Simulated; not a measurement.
# Cl8Zr2, PBE: a self-consistent calculation at fixed positions

Program: an electronic-structure code (development build), plane waves with its own PAW datasets. The cell is disordered. It was generated, and needn't be a real material.

## Input

Lengths are in Å, energies in eV and positions fractional. Keys for the starting density, mixing and convergence are left out.

```yaml
crystal:
  lattice:
    - [6.265015, 3.7827, -2.495168]
    - [-2.114268, 4.83117, -1.432453]
    - [0.598691, 0.96919, 7.663619]
  atoms:
    - { symbol: Cl, position: [0.517236, 0.39517, 0.146784] }
    - { symbol: Cl, position: [0.077456, 0.315635, 0.327342] }
    - { symbol: Cl, position: [0.445584, 0.054594, 0.376049] }
    - { symbol: Cl, position: [0.095929, 0.61537, 0.678899] }
    - { symbol: Zr, position: [0.727121, 0.247765, 0.754229] }
    - { symbol: Zr, position: [0.798098, 0.817943, 0.148199] }
    - { symbol: Cl, position: [0.383443, 0.598086, 0.478459] }
    - { symbol: Cl, position: [0.423083, 0.90791, 0.824182] }
    - { symbol: Cl, position: [0.22495, 0.809872, 0.078109] }
    - { symbol: Cl, position: [0.154378, 0.302917, 0.967595] }
kpoints:
  mp_grid: { grid: [3, 4, 3], shift: [0.0, 0.0, 0.5] }
magnetization:
  spin_polarized: false
scf:
  occupations: { method: fermi_dirac, width: 0.0159 }
  lower_state_search: "off"
hamiltonian:
  pseudopotentials: { kind: paw }
  xc: pbe
basis:
  ecutwfc: 420
```

## Result

- Free energy: -16997.9992 eV per cell, -1699.7999 eV per atom (its zero depends on the PAW datasets)
- Energy extrapolated to zero smearing: -16997.9909 eV per cell
- Valence electrons: 80
- k-points at the start of the run: 19
- Spin: not polarised

Electrons near each atom are the smooth valence density's integral over a sphere (radii in Å: Cl 1.28, Zr 1.40). The spheres may overlap, only waves up to 11 Å⁻¹ are summed, and the values aren't ionic charges.

| Atom | Electrons |
|---|---|
| Cl 1 | 6.01 |
| Cl 2 | 6.01 |
| Cl 3 | 6.00 |
| Cl 4 | 5.98 |
| Zr 5 | 9.47 |
| Zr 6 | 9.43 |
| Cl 7 | 5.97 |
| Cl 8 | 6.00 |
| Cl 9 | 5.98 |
| Cl 10 | 5.96 |

Long-wave Fourier components of the smooth valence density, as the integral over the cell of the density times exp(-iG·r), in electrons:

| h k l | d, Å | Re | Im |
|---|---|---|---|
| 0 0 1 | 7.519 | 8.37 | -4.22 |
| 1 0 0 | 7.466 | -5.60 | -6.82 |
| 1 0 -1 | 5.798 | 5.71 | 2.07 |
| 0 1 0 | 5.294 | -1.56 | -1.29 |
| 1 0 1 | 4.908 | 1.35 | 3.73 |
| 1 1 0 | 4.726 | -1.55 | 4.77 |
| 0 1 -1 | 4.657 | 0.98 | 3.14 |
| 1 1 -1 | 4.503 | -2.72 | -9.57 |
| 0 1 1 | 4.061 | 8.21 | 0.80 |
| 1 -1 0 | 4.001 | -9.67 | 4.23 |
| 0 0 2 | 3.759 | -7.23 | -3.06 |
| 2 0 0 | 3.733 | -3.33 | -1.78 |
| 1 1 1 | 3.637 | 0.38 | 7.10 |
| 1 0 -2 | 3.605 | -8.77 | -8.12 |

This state isn't known to be the ground state.
